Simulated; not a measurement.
# Se4CdIn2, PBE: a self-consistent calculation at fixed positions

Program: an electronic-structure code (development build), plane waves with its own PAW datasets. The cell is a known structure type with other elements put in, at an estimated volume. It was generated, and needn't be a real material.

## Input

Lengths are in Å, energies in eV and positions fractional. Keys for the starting density, mixing and convergence are left out.

```yaml
crystal:
  lattice:
    - [0.0, 5.820529, 0.0]
    - [5.820529, 0.0, 0.0]
    - [2.910264, 2.910264, -5.957863]
  atoms:
    - { symbol: Se, position: [0.367, 0.407, 0.726] }
    - { symbol: Se, position: [0.593, 0.093, 0.274] }
    - { symbol: Se, position: [0.907, 0.867, 0.726] }
    - { symbol: Se, position: [0.133, 0.633, 0.274] }
    - { symbol: Cd, position: [0.0, 0.0, 0.0] }
    - { symbol: In, position: [0.75, 0.25, 0.5] }
    - { symbol: In, position: [0.5, 0.5, 0.0] }
kpoints:
  mp_grid: { grid: [4, 4, 3], shift: [0.5, 0.5, 0.0] }
magnetization:
  spin_polarized: false
scf:
  occupations: { method: gaussian, width: 0.0266 }
  lower_state_search: "off"
hamiltonian:
  pseudopotentials: { kind: paw }
  xc: pbe
basis:
  ecutwfc: 420
```

## Result

- Free energy: -41330.4578 eV per cell, -5904.3511 eV per atom (its zero depends on the PAW datasets)
- Energy extrapolated to zero smearing: -41330.4578 eV per cell
- Valence electrons: 110
- k-points at the start of the run: 24
- Spin: not polarised

Electrons near each atom are the smooth valence density's integral over a sphere (radii in Å: Se 1.40, Cd 1.40, In 1.40). The spheres may overlap, only waves up to 11 Å⁻¹ are summed, and the values aren't ionic charges.

| Atom | Electrons |
|---|---|
| Se 1 | 15.03 |
| Se 2 | 15.03 |
| Se 3 | 15.03 |
| Se 4 | 15.03 |
| Cd 5 | 18.80 |
| In 6 | 11.52 |
| In 7 | 11.48 |

Long-wave Fourier components of the smooth valence density, as its integral over the cell times exp(-iG·r), in electrons:

| h k l | d, Å | Re | Im |
|---|---|---|---|
| 0 0 1 | 5.958 | 9.11 | 0.00 |
| 0 1 1 | 5.230 | 6.75 | 5.13 |
| 1 0 1 | 5.230 | 6.75 | -5.13 |
| 0 1 0 | 5.230 | 6.75 | -5.13 |
| 1 0 0 | 5.230 | 6.75 | 5.13 |
| 1 1 1 | 4.116 | 15.0 | 0.00 |
| 1 -1 0 | 4.116 | 15.0 | 0.00 |
| 1 1 2 | 3.386 | 31.2 | -45.7 |
| 1 -1 1 | 3.386 | 31.2 | 45.7 |
| 1 -1 -1 | 3.386 | 31.2 | -45.7 |
| 1 1 0 | 3.386 | 31.2 | 45.7 |
| 0 1 2 | 3.281 | 6.17 | -11.0 |
| 1 0 2 | 3.281 | 6.17 | 11.0 |
| 0 1 -1 | 3.281 | 6.17 | 11.0 |

This state isn't known to be the ground state.
